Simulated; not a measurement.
# W, a composed functional: a self-consistent calculation at fixed positions

Program: an electronic-structure code (development build), plane waves with its own PAW datasets. The cell matches entry 9006494 of the Crystallography Open Database, at 1.039 times its volume per atom.

## Input

Lengths are in Å, energies in eV and positions fractional. Keys for the starting density, mixing and convergence are left out.

```yaml
crystal:
  lattice:
    - [-1.6115968, 1.6115968, 1.6115968]
    - [1.6115968, -1.6115968, 1.6115968]
    - [1.6115968, 1.6115968, -1.6115968]
  atoms:
    - { symbol: W, position: [0.0, 0.0, 0.0] }
kpoints:
  mp_grid: { grid: [8, 8, 8], shift: [0.0, 0.0, 0.0] }
magnetization:
  spin_polarized: false
scf:
  occupations: { method: fermi_dirac, width: 0.0385 }
  lower_state_search: "off"
hamiltonian:
  pseudopotentials: { kind: paw }
  xc: { exchange: r2scan, correlation: pbe }
basis:
  ecutwfc: 500
```

## Result

- Free energy: -10395.1067 eV per cell, -10395.1067 eV per atom (its zero depends on the PAW datasets)
- Energy extrapolated to zero smearing: -10395.1067 eV per cell
- Valence electrons: 14
- k-points at the start of the run: 29
- Spin: not polarised

Electrons near each atom are the smooth valence density's integral over a sphere (radii in Å: W 1.40). The spheres may overlap, only waves up to 11 Å⁻¹ are summed, and the values aren't ionic charges.

| Atom | Electrons |
|---|---|
| W 1 | 12.50 |

Long-wave Fourier components of the smooth valence density, as its integral over the cell times exp(-iG·r), in electrons:

| h k l | d, Å | Re | Im |
|---|---|---|---|
| 0 0 1 | 2.279 | 4.92 | 0.00 |
| 0 1 0 | 2.279 | 4.92 | 0.00 |
| 0 1 -1 | 2.279 | 4.92 | 0.00 |
| 1 0 0 | 2.279 | 4.92 | 0.00 |
| 1 0 -1 | 2.279 | 4.92 | 0.00 |
| 1 -1 0 | 2.279 | 4.92 | 0.00 |
| 1 1 -1 | 1.612 | 2.26 | 0.00 |
| 1 -1 1 | 1.612 | 2.26 | 0.00 |
| 1 -1 -1 | 1.612 | 2.26 | 0.00 |
| 0 2 -1 | 1.316 | 1.12 | 0.00 |
| 1 1 0 | 1.316 | 1.12 | 0.00 |
| 1 1 -2 | 1.316 | 1.12 | 0.00 |
| 2 0 -1 | 1.316 | 1.12 | 0.00 |
| 0 1 1 | 1.316 | 1.12 | 0.00 |

This state isn't known to be the ground state.
